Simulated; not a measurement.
# C4SH10, r2SCAN: a self-consistent calculation at fixed positions

Program: an electronic-structure code (development build), plane waves with its own PAW datasets. The system is an isolated atom, molecule or cluster in a periodic box.

## Input

Lengths are in Å, energies in eV and positions fractional. Keys for the starting density, mixing and convergence are left out.

```yaml
crystal:
  lattice:
    - [15.86087, 0.0, 0.0]
    - [0.0, 14.294353, 0.0]
    - [0.0, 0.0, 16.396544]
  atoms:
    - { symbol: C, position: [0.426719501, 0.557336741, 0.405990007] }
    - { symbol: C, position: [0.448237393, 0.464435457, 0.436899306] }
    - { symbol: S, position: [0.428760906, 0.446340595, 0.541856226] }
    - { symbol: C, position: [0.518789376, 0.513941286, 0.579982164] }
    - { symbol: C, position: [0.591548024, 0.436960661, 0.605352333] }
    - { symbol: H, position: [0.356453132, 0.566448618, 0.420473416] }
    - { symbol: H, position: [0.435688085, 0.559722181, 0.344807828] }
    - { symbol: H, position: [0.458603555, 0.604483204, 0.442858248] }
    - { symbol: H, position: [0.519039397, 0.449464456, 0.422035752] }
    - { symbol: H, position: [0.420820995, 0.407553563, 0.395926142] }
    - { symbol: H, position: [0.498471615, 0.542134021, 0.629622811] }
    - { symbol: H, position: [0.536601153, 0.550262091, 0.535578072] }
    - { symbol: H, position: [0.571913632, 0.403400743, 0.655192172] }
    - { symbol: H, position: [0.605535913, 0.395516796, 0.547629959] }
    - { symbol: H, position: [0.643546868, 0.478843668, 0.617295269] }
kpoints:
  mp_grid: { grid: [1, 1, 1], shift: [0.0, 0.0, 0.0] }
magnetization:
  spin_polarized: false
scf:
  occupations: { method: fermi_dirac }
  lower_state_search: "off"
hamiltonian:
  pseudopotentials: { kind: paw }
  xc: r2scan
basis:
  ecutwfc: 500
```

## Result

- Free energy: -2072.1144 eV per cell, -138.1410 eV per atom (its zero depends on the PAW datasets)
- Energy extrapolated to zero smearing: -2072.1144 eV per cell
- Valence electrons: 32
- k-points at the start of the run: 1
- Spin: not polarised

Electrons near each atom are the smooth valence density's integral over a sphere (radii in Å: C 1.06, S 1.32, H 0.66). The spheres may overlap, only waves up to 11 Å⁻¹ are summed, and the values aren't ionic charges.

| Atom | Electrons |
|---|---|
| C 1 | 4.83 |
| C 2 | 4.55 |
| S 3 | 5.75 |
| C 4 | 4.70 |
| C 5 | 4.61 |
| H 6 | 0.82 |
| H 7 | 0.98 |
| H 8 | 0.95 |
| H 9 | 0.80 |
| H 10 | 0.83 |
| H 11 | 1.06 |
| H 12 | 1.10 |
| H 13 | 1.00 |
| H 14 | 0.82 |
| H 15 | 0.95 |

Long-wave Fourier components of the smooth valence density, as its integral over the cell times exp(-iG·r), in electrons:

| h k l | d, Å | Re | Im |
|---|---|---|---|
| 0 0 1 | 16.396 | -27.0 | 2.18 |
| 1 0 0 | 15.861 | -28.2 | -2.76 |
| 0 1 0 | 14.294 | -29.2 | -2.85 |
| 1 0 1 | 11.400 | 19.4 | 0.97 |
| 1 0 -1 | 11.400 | 28.1 | 4.56 |
| 0 1 1 | 10.775 | 27.0 | 0.45 |
| 0 1 -1 | 10.775 | 22.2 | 4.53 |
| 1 1 0 | 10.618 | 27.0 | 4.89 |
| 1 -1 0 | 10.618 | 24.4 | 0.18 |
| 1 1 1 | 8.913 | -20.6 | -2.72 |
| 1 1 -1 | 8.913 | -24.5 | -6.50 |
| 1 -1 1 | 8.913 | -15.0 | 1.02 |
| 1 -1 -1 | 8.913 | -26.6 | -1.94 |
| 0 0 2 | 8.198 | 14.6 | -3.20 |

This state isn't known to be the ground state.
